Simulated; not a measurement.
# Sn4Gd4Ni3Cu, PBE: a self-consistent calculation at fixed positions

Program: an electronic-structure code (development build), plane waves with its own PAW datasets. The cell is a crystal's, with a point defect. It was generated, and needn't be a real material.

## Input

Lengths are in Å, energies in eV and positions fractional. Keys for the starting density, mixing and convergence are left out.

```yaml
crystal:
  lattice:
    - [7.551555, 0.099744, 0.204071]
    - [0.061745, 4.581661, -0.019184]
    - [0.216648, -0.032899, 7.928349]
  atoms:
    - { symbol: Sn, position: [0.301564, 0.230955, 0.412373] }
    - { symbol: Sn, position: [0.190553, 0.747667, 0.907723] }
    - { symbol: Sn, position: [0.803915, 0.248565, 0.083658] }
    - { symbol: Sn, position: [0.698553, 0.736972, 0.58999] }
    - { symbol: Gd, position: [0.005903, 0.246029, 0.693883] }
    - { symbol: Gd, position: [0.493911, 0.762697, 0.204754] }
    - { symbol: Gd, position: [0.50658, 0.251831, 0.797102] }
    - { symbol: Gd, position: [3.8e-05, 0.743002, 0.297277] }
    - { symbol: Ni, position: [0.201039, 0.261042, 0.089827] }
    - { symbol: Cu, position: [0.292681, 0.756719, 0.587044] }
    - { symbol: Ni, position: [0.694944, 0.256143, 0.415454] }
    - { symbol: Ni, position: [0.799349, 0.759268, 0.910587] }
kpoints:
  mp_grid: { grid: [3, 4, 3], shift: [0.0, 0.5, 0.0] }
magnetization:
  spin_polarized: false
scf:
  occupations: { method: fermi_dirac }
  lower_state_search: "off"
hamiltonian:
  pseudopotentials: { kind: paw }
  xc: pbe
basis:
  ecutwfc: 420
```

## Result

- Free energy: -85548.7662 eV per cell, -7129.0638 eV per atom (its zero depends on the PAW datasets)
- Energy extrapolated to zero smearing: -85546.9990 eV per cell
- Valence electrons: 201
- k-points at the start of the run: 18
- Spin: not polarised

Electrons near each atom are the smooth valence density's integral over a sphere (radii in Å: Sn 1.40, Gd 1.40, Ni 1.38, Cu 1.40). The spheres may overlap, only waves up to 11 Å⁻¹ are summed, and the values aren't ionic charges.

| Atom | Electrons |
|---|---|
| Sn 1 | 12.42 |
| Sn 2 | 12.37 |
| Sn 3 | 12.35 |
| Sn 4 | 12.40 |
| Gd 5 | 15.83 |
| Gd 6 | 15.80 |
| Gd 7 | 15.80 |
| Gd 8 | 15.79 |
| Ni 9 | 17.40 |
| Cu 10 | 18.48 |
| Ni 11 | 17.42 |
| Ni 12 | 17.44 |

Long-wave Fourier components of the smooth valence density, as its integral over the cell times exp(-iG·r), in electrons:

| h k l | d, Å | Re | Im |
|---|---|---|---|
| 0 0 1 | 7.919 | -2.28 | 1.10 |
| 1 0 0 | 7.541 | 0.60 | -1.73 |
| 1 0 1 | 5.616 | 11.4 | 2.29 |
| 1 0 -1 | 5.318 | 13.4 | 1.15 |
| 0 1 0 | 4.580 | 0.95 | 0.92 |
| 0 1 -1 | 3.981 | 4.39 | -0.55 |
| 1 1 0 | 3.963 | 0.03 | 0.16 |
| 0 0 2 | 3.960 | 3.86 | -1.61 |
| 0 1 1 | 3.949 | -5.02 | -0.12 |
| 1 -1 0 | 3.869 | -2.62 | -2.35 |
| 2 0 0 | 3.771 | -30.4 | -2.89 |
| 1 0 2 | 3.587 | -19.2 | -0.63 |
| 1 1 1 | 3.573 | -18.9 | 7.36 |
| 1 -1 1 | 3.526 | 18.5 | 5.51 |

This state isn't known to be the ground state.
